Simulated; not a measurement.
# LiAlO2, HSE06: a self-consistent calculation at fixed positions

Program: an electronic-structure code (development build), plane waves with its own PAW datasets. The cell is strained, with displaced atoms. It was generated, and needn't be a real material.

## Input

Lengths are in Å, energies in eV and positions fractional. Keys for the starting density, mixing and convergence are left out.

```yaml
crystal:
  lattice:
    - [1.374139, 2.412348, -0.022]
    - [-1.455034, 2.459053, 0.025195]
    - [-0.052898, -1.620675, 4.740606]
  atoms:
    - { symbol: Li, position: [0.021329, 0.006855, 0.988645] }
    - { symbol: Al, position: [0.507897, 0.518999, 0.517701] }
    - { symbol: O, position: [0.252931, 0.231543, 0.69954] }
    - { symbol: O, position: [0.76913, 0.813592, 0.298749] }
kpoints:
  mp_grid: { grid: [5, 4, 2], shift: [0, 0, 0] }
magnetization:
  spin_polarized: false
scf:
  occupations: { method: fermi_dirac, width: 0.0213 }
hamiltonian:
  pseudopotentials: { kind: paw }
  xc: hse06
basis:
  ecutwfc: 420
```

## Result

The hybrid ran on the mesh above. Its free energy and density were then corrected to a 7×7×4 mesh, by adding the change that a PBE run showed between the two meshes.

- Free energy: -1882.9749 eV per cell, -470.7437 eV per atom (its zero depends on the PAW datasets)
- Valence electrons: 18
- k-points at the start of the run: 22
- Spin: not polarised

Electrons near each atom are the smooth valence density's integral over a sphere (radii in Å: Li 1.40, Al 1.40, O 0.95). The spheres may overlap, only waves up to 11 Å⁻¹ are summed, and the values aren't ionic charges.

| Atom | Electrons |
|---|---|
| Li 1 | 3.28 |
| Al 2 | 4.29 |
| O 3 | 5.96 |
| O 4 | 5.88 |

Long-wave Fourier components of the smooth valence density, as the integral over the cell of the density times exp(-iG·r), in electrons:

| h k l | d, Å | Re | Im |
|---|---|---|---|
| 0 0 1 | 4.740 | -2.48 | 0.23 |
| 0 1 0 | 2.456 | 3.55 | -0.36 |
| 1 1 -1 | 2.400 | 1.54 | -0.40 |
| 0 0 2 | 2.370 | -4.40 | 0.14 |
| 1 0 0 | 2.365 | 1.94 | -0.27 |
| 0 1 -1 | 2.321 | -5.68 | 0.91 |
| 1 1 0 | 2.304 | -5.21 | 1.19 |
| 1 0 -1 | 2.303 | -5.46 | 0.20 |
| 0 1 1 | 2.063 | 6.88 | -0.67 |
| 1 1 -2 | 2.008 | 7.12 | -1.78 |
| 1 0 1 | 1.969 | 7.02 | -0.43 |
| 1 0 -2 | 1.865 | 4.51 | -0.60 |
| 1 1 1 | 1.850 | 4.66 | -0.87 |
| 0 1 -2 | 1.843 | 3.47 | -0.53 |

This state isn't known to be the ground state.
